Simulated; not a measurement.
# SnMnF6, PBE: a self-consistent calculation at fixed positions

Program: an electronic-structure code (development build), plane waves with its own PAW datasets. The cell is strained, with displaced atoms. It was generated, and needn't be a real material.

## Input

Lengths are in Å, energies in eV and positions fractional. Keys for the starting density, mixing and convergence are left out.

```yaml
crystal:
  lattice:
    - [2.729898, 4.718629, 0.012217]
    - [-2.727765, 4.717397, 0.03145]
    - [-0.017463, -3.123384, 4.747659]
  atoms:
    - { symbol: Sn, position: [0.979917, 0.055964, 0.039165] }
    - { symbol: Mn, position: [0.471559, 0.446558, 0.483676] }
    - { symbol: F, position: [0.487212, 0.764353, 0.302595] }
    - { symbol: F, position: [0.024887, 0.408376, 0.243923] }
    - { symbol: F, position: [0.832139, 0.996688, 0.255609] }
    - { symbol: F, position: [0.605129, 0.119405, 0.743889] }
    - { symbol: F, position: [0.931665, 0.566514, 0.741554] }
    - { symbol: F, position: [0.131867, 0.020627, 0.730433] }
kpoints:
  mp_grid: { grid: [4, 4, 4], shift: [0.0, 0.0, 0.0] }
magnetization:
  spin_polarized: false
scf:
  occupations: { method: fermi_dirac }
  lower_state_search: "off"
hamiltonian:
  pseudopotentials: { kind: paw }
  xc: pbe
basis:
  ecutwfc: 420
```

## Result

- Free energy: -14767.1770 eV per cell, -1845.8971 eV per atom (its zero depends on the PAW datasets)
- Energy extrapolated to zero smearing: -14766.9870 eV per cell
- Valence electrons: 71
- k-points at the start of the run: 36
- Spin: not polarised

Electrons near each atom are the smooth valence density's integral over a sphere (radii in Å: Sn 1.40, Mn 1.40, F 0.96). The spheres may overlap, only waves up to 11 Å⁻¹ are summed, and the values aren't ionic charges.

| Atom | Electrons |
|---|---|
| Sn 1 | 12.76 |
| Mn 2 | 13.48 |
| F 3 | 6.56 |
| F 4 | 6.78 |
| F 5 | 6.67 |
| F 6 | 6.70 |
| F 7 | 6.58 |
| F 8 | 6.61 |

Long-wave Fourier components of the smooth valence density, as its integral over the cell times exp(-iG·r), in electrons:

| h k l | d, Å | Re | Im |
|---|---|---|---|
| 0 0 1 | 4.762 | -5.54 | -3.38 |
| 0 1 0 | 4.499 | 4.86 | -7.01 |
| 1 0 0 | 4.484 | 6.29 | 5.01 |
| 1 1 -1 | 4.468 | 2.70 | -1.48 |
| 1 1 0 | 3.954 | 13.1 | 1.29 |
| 1 0 -1 | 3.944 | 19.9 | 2.86 |
| 0 1 -1 | 3.921 | 14.5 | -3.71 |
| 0 1 1 | 2.864 | 18.8 | 1.14 |
| 1 0 1 | 2.847 | 20.2 | 3.38 |
| 1 1 -2 | 2.835 | 20.2 | 5.37 |
| 1 -1 0 | 2.729 | 9.58 | 7.27 |
| 2 1 -1 | 2.726 | -3.72 | 5.68 |
| 1 2 -1 | 2.724 | 1.08 | 4.87 |
| 1 1 1 | 2.454 | -4.81 | -7.37 |

This state isn't known to be the ground state.
